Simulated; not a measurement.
# Ni2Cr2Cl8, a composed functional: a self-consistent calculation at fixed positions

Program: an electronic-structure code (development build), plane waves with its own PAW datasets. The cell is a known structure type with other elements put in, then strained and with its atoms displaced. It was generated, and needn't be a real material.

## Input

Lengths are in Å, energies in eV and positions fractional. Keys for the starting density, mixing and convergence are left out.

```yaml
crystal:
  lattice:
    - [3.569752, 5.525658, -0.088126]
    - [3.66991, -5.592479, 0.04565]
    - [0.047457, 0.099714, -8.110047]
  atoms:
    - { symbol: Ni, position: [0.998024, 0.990749, 0.000417] }
    - { symbol: Ni, position: [0.016244, 7.2e-05, 0.505017] }
    - { symbol: Cr, position: [0.334451, 0.643917, 0.757515] }
    - { symbol: Cr, position: [0.638211, 0.341443, 0.244056] }
    - { symbol: Cl, position: [0.246291, 0.761143, 0.970697] }
    - { symbol: Cl, position: [0.765317, 0.239067, 0.4648] }
    - { symbol: Cl, position: [0.758562, 0.228216, 0.031323] }
    - { symbol: Cl, position: [0.247875, 0.76878, 0.540379] }
    - { symbol: Cl, position: [0.719565, 0.79653, 0.754133] }
    - { symbol: Cl, position: [0.277919, 0.207158, 0.242304] }
    - { symbol: Cl, position: [0.793999, 0.738242, 0.251657] }
    - { symbol: Cl, position: [0.205485, 0.267669, 0.745039] }
kpoints:
  mp_grid: { grid: [3, 3, 3], shift: [0.5, 0.0, 0.5] }
magnetization:
  spin_polarized: false
scf:
  occupations: { method: gaussian, width: 0.014 }
  lower_state_search: "off"
hamiltonian:
  pseudopotentials: { kind: paw }
  xc: { exchange: r2scan, correlation: pbe }
total_charge: -1
basis:
  ecutwfc: 500
```

## Result

- Free energy: -27124.0617 eV per cell, -2260.3385 eV per atom (its zero depends on the PAW datasets)
- Energy extrapolated to zero smearing: -27124.0605 eV per cell
- Valence electrons: 121
- k-points at the start of the run: 14
- Spin: not polarised

Electrons near each atom are the smooth valence density's integral over a sphere (radii in Å: Ni 1.38, Cr 1.40, Cl 1.28). The spheres may overlap, only waves up to 11 Å⁻¹ are summed, and the values aren't ionic charges.

| Atom | Electrons |
|---|---|
| Ni 1 | 16.97 |
| Ni 2 | 16.96 |
| Cr 3 | 13.73 |
| Cr 4 | 13.58 |
| Cl 5 | 6.39 |
| Cl 6 | 6.29 |
| Cl 7 | 6.34 |
| Cl 8 | 6.34 |
| Cl 9 | 6.26 |
| Cl 10 | 6.32 |
| Cl 11 | 6.24 |
| Cl 12 | 6.27 |

Long-wave Fourier components of the smooth valence density, as its integral over the cell times exp(-iG·r), in electrons:

| h k l | d, Å | Re | Im |
|---|---|---|---|
| 0 0 1 | 8.108 | 1.41 | 0.62 |
| 0 1 0 | 6.117 | 23.3 | 0.29 |
| 1 0 0 | 6.015 | 21.0 | -2.65 |
| 1 -1 0 | 5.557 | 22.7 | -1.54 |
| 0 1 -1 | 4.891 | 22.8 | 1.59 |
| 1 0 1 | 4.885 | 22.6 | 3.49 |
| 0 1 1 | 4.876 | -23.4 | 0.64 |
| 1 0 -1 | 4.778 | -23.9 | -0.23 |
| 1 -1 1 | 4.637 | -29.5 | 0.52 |
| 1 -1 -1 | 4.532 | 28.9 | 1.88 |
| 0 0 2 | 4.054 | 6.98 | -1.64 |
| 1 1 0 | 3.619 | 49.7 | 2.04 |
| 1 0 2 | 3.398 | 39.8 | -1.13 |
| 0 1 -2 | 3.384 | 41.8 | 2.68 |

This state isn't known to be the ground state.
